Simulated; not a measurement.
# Ta2P2, PBE with spin-orbit coupling: a self-consistent calculation at fixed positions

Program: an electronic-structure code (development build), plane waves with its own PAW datasets. The cell is strained, with displaced atoms. It was generated, and needn't be a real material.

## Input

Lengths are in Å, energies in eV and positions fractional. Keys for the starting density, mixing and convergence are left out.

```yaml
crystal:
  lattice:
    - [0.004551, 3.266551, 0.012858]
    - [3.267522, 0.004551, -0.024378]
    - [1.677728, 1.613561, -5.559111]
  atoms:
    - { symbol: Ta, position: [0.99387, 0.998813, 0.014329] }
    - { symbol: Ta, position: [0.749863, 0.263928, 0.487297] }
    - { symbol: P, position: [0.482393, 0.488194, 0.014285] }
    - { symbol: P, position: [0.240803, 0.739399, 0.496786] }
kpoints:
  mp_grid: { grid: [6, 6, 3], shift: [0.5, 0.5, 0.0] }
magnetization:
  noncollinear: true
  spin_orbit: true
scf:
  occupations: { method: gaussian, width: 0.0489 }
hamiltonian:
  pseudopotentials: { kind: paw_fr }
  xc: pbe
basis:
  ecutwfc: 420
```

## Result

- Free energy: -21420.4880 eV per cell, -5355.1220 eV per atom (its zero depends on the PAW datasets)
- Energy extrapolated to zero smearing: -21420.4857 eV per cell
- Valence electrons: 36
- k-points at the start of the run: 54
- Spin: spinor wavefunctions, with every site's spin moment under 0.01 μB

Electrons near each atom are the smooth valence density's integral over a sphere (radii in Å: Ta 1.40, P 1.39). The spheres may overlap, only waves up to 11 Å⁻¹ are summed, and the values aren't ionic charges.

| Atom | Electrons |
|---|---|
| Ta 1 | 11.78 |
| Ta 2 | 11.78 |
| P 3 | 5.44 |
| P 4 | 5.44 |

Long-wave Fourier components of the smooth valence density, as the integral over the cell of the density times exp(-iG·r), in electrons:

| h k l | d, Å | Re | Im |
|---|---|---|---|
| 0 0 1 | 5.553 | -0.02 | -2.19 |
| 0 1 1 | 3.147 | 5.23 | 4.45 |
| 1 0 0 | 3.140 | 5.13 | 5.05 |
| 1 0 1 | 3.127 | 5.39 | -5.39 |
| 0 1 0 | 3.122 | 4.20 | -5.04 |
| 0 0 2 | 2.776 | 14.9 | -0.34 |
| 0 1 2 | 2.468 | 4.15 | -4.77 |
| 1 0 -1 | 2.459 | 3.49 | -3.51 |
| 1 0 2 | 2.440 | 3.18 | 3.20 |
| 0 1 -1 | 2.432 | 4.81 | 4.16 |
| 1 1 1 | 2.313 | 0.00 | -0.20 |
| 1 -1 0 | 2.307 | 0.02 | -0.22 |
| 1 -1 -1 | 2.143 | 8.86 | 0.55 |
| 1 1 2 | 2.139 | 8.82 | -0.13 |

This state isn't known to be the ground state.
